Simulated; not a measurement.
# B2Rh3, LDA with spin-orbit coupling: a self-consistent calculation at fixed positions

Program: an electronic-structure code (development build), plane waves with its own PAW datasets. The cell is a crystal's, with a point defect. It was generated, and needn't be a real material.

## Input

Lengths are in Å, energies in eV and positions fractional. Keys for the starting density, mixing and convergence are left out.

```yaml
crystal:
  lattice:
    - [5.432934, 0.061007, -0.043197]
    - [-2.663634, 4.681324, -0.001225]
    - [-0.02488, -0.015179, 3.129024]
  atoms:
    - { symbol: B, position: [0.344581, 0.685271, 0.977515] }
    - { symbol: B, position: [0.647252, 0.3312, 0.977157] }
    - { symbol: Rh, position: [0.486881, 0.004461, 0.534768] }
    - { symbol: Rh, position: [0.519547, 0.488165, 0.499286] }
    - { symbol: Rh, position: [0.017181, 0.510434, 0.49755] }
kpoints:
  mp_grid: { grid: [4, 4, 6], shift: [0.5, 0.0, 0.5] }
magnetization:
  noncollinear: true
  spin_orbit: true
scf:
  occupations: { method: gaussian, width: 0.0101 }
hamiltonian:
  pseudopotentials: { kind: paw_fr }
  xc: lda
basis:
  ecutwfc: 420
```

## Result

- Free energy: -19138.4956 eV per cell, -3827.6991 eV per atom (its zero depends on the PAW datasets)
- Energy extrapolated to zero smearing: -19138.4955 eV per cell
- Valence electrons: 57
- k-points at the start of the run: 48
- Spin: spinor wavefunctions, with every site's spin moment under 0.01 μB

Electrons near each atom are the smooth valence density's integral over a sphere (radii in Å: B 1.15, Rh 1.40). The spheres may overlap, only waves up to 11 Å⁻¹ are summed, and the values aren't ionic charges.

| Atom | Electrons |
|---|---|
| B 1 | 2.88 |
| B 2 | 3.08 |
| Rh 3 | 16.53 |
| Rh 4 | 16.55 |
| Rh 5 | 16.31 |

Long-wave Fourier components of the smooth valence density, as its integral over the cell times exp(-iG·r), in electrons:

| h k l | d, Å | Re | Im |
|---|---|---|---|
| 1 0 0 | 4.752 | -16.2 | -1.00 |
| 0 1 0 | 4.711 | -15.6 | -0.43 |
| 1 -1 0 | 4.661 | -15.9 | -3.82 |
| 0 0 1 | 3.129 | -30.0 | 2.67 |
| 1 1 0 | 2.745 | -7.52 | 0.71 |
| 2 -1 0 | 2.716 | -7.16 | 6.73 |
| 1 -2 0 | 2.693 | -7.13 | 1.89 |
| 1 0 -1 | 2.636 | 7.85 | 2.99 |
| 0 1 -1 | 2.618 | 8.65 | -1.72 |
| 1 -1 -1 | 2.608 | 8.08 | 4.48 |
| 0 1 1 | 2.595 | 8.70 | 2.44 |
| 1 0 1 | 2.591 | 8.05 | -1.73 |
| 1 -1 1 | 2.587 | 8.50 | 0.29 |
| 2 0 0 | 2.376 | 24.2 | -2.60 |

This state isn't known to be the ground state.
